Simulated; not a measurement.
# O8Lu2V2, r2SCAN: a self-consistent calculation at fixed positions

Program: an electronic-structure code (development build), plane waves with its own PAW datasets. The cell is strained, with displaced atoms. It was generated, and needn't be a real material.

## Input

Lengths are in Å, energies in eV and positions fractional. Keys for the starting density, mixing and convergence are left out.

```yaml
crystal:
  lattice:
    - [-3.58786321, 3.60616797, 3.16527753]
    - [3.59124292, -3.58762405, 3.1481045]
    - [3.54988365, 3.54964449, -3.14427706]
  atoms:
    - { symbol: O, position: [0.53390564, 0.35428754, 0.17446923] }
    - { symbol: O, position: [0.09853029, 0.41612659, 0.29639818] }
    - { symbol: O, position: [0.14343605, 0.35635407, 0.79032444] }
    - { symbol: O, position: [0.10828705, 0.8079772, 0.69027082] }
    - { symbol: O, position: [0.21279356, 0.90508233, 0.2898745] }
    - { symbol: O, position: [0.65399961, 0.46304711, 0.80132455] }
    - { symbol: O, position: [0.588772, 0.90502693, 0.69668814] }
    - { symbol: O, position: [0.64338065, 0.83110279, 0.18297898] }
    - { symbol: Lu, position: [0.99831868, 0.98483743, 0.00685619] }
    - { symbol: Lu, position: [0.74449969, 0.25647442, 0.51744423] }
    - { symbol: V, position: [0.47778887, 0.48653709, 0.98072515] }
    - { symbol: V, position: [0.26371699, 0.76270868, 0.50498136] }
kpoints:
  mp_grid: { grid: [4, 4, 4], shift: [0.0, 0.0, 0.0] }
magnetization:
  spin_polarized: false
scf:
  occupations: { method: tetrahedron }
  lower_state_search: "off"
hamiltonian:
  pseudopotentials: { kind: paw }
  xc: r2scan
basis:
  ecutwfc: 500
```

## Result

- Free energy: -39886.4565 eV per cell, -3323.8714 eV per atom (its zero depends on the PAW datasets)
- Valence electrons: 124
- k-points at the start of the run: 36
- Spin: not polarised

Electrons near each atom are the smooth valence density's integral over a sphere (radii in Å: O 0.95, Lu 1.40, V 1.40). The spheres may overlap, only waves up to 11 Å⁻¹ are summed, and the values aren't ionic charges.

| Atom | Electrons |
|---|---|
| O 1 | 5.83 |
| O 2 | 5.75 |
| O 3 | 5.82 |
| O 4 | 5.79 |
| O 5 | 5.78 |
| O 6 | 5.81 |
| O 7 | 5.86 |
| O 8 | 5.77 |
| Lu 9 | 22.79 |
| Lu 10 | 22.79 |
| V 11 | 15.56 |
| V 12 | 15.38 |

Long-wave Fourier components of the smooth valence density, as its integral over the cell times exp(-iG·r), in electrons:

| h k l | d, Å | Re | Im |
|---|---|---|---|
| 1 -1 0 | 5.082 | -0.47 | -2.75 |
| 0 0 1 | 5.028 | 1.17 | 3.30 |
| 1 0 0 | 4.748 | 5.84 | 5.83 |
| 0 1 0 | 4.732 | 7.22 | -5.92 |
| 1 0 -1 | 4.727 | 11.3 | -6.38 |
| 0 1 -1 | 4.720 | 4.79 | 10.9 |
| 1 -1 1 | 3.578 | 59.8 | -2.60 |
| 1 -1 -1 | 3.570 | 60.0 | 2.41 |
| 1 1 -1 | 3.157 | -0.19 | 2.40 |
| 2 -1 0 | 2.869 | 4.95 | -4.80 |
| 2 -1 -1 | 2.862 | -1.69 | 0.98 |
| 1 -2 0 | 2.858 | 4.02 | -7.40 |
| 1 -2 1 | 2.858 | 3.64 | -1.71 |
| 1 0 1 | 2.850 | 1.92 | -5.42 |

This state isn't known to be the ground state.
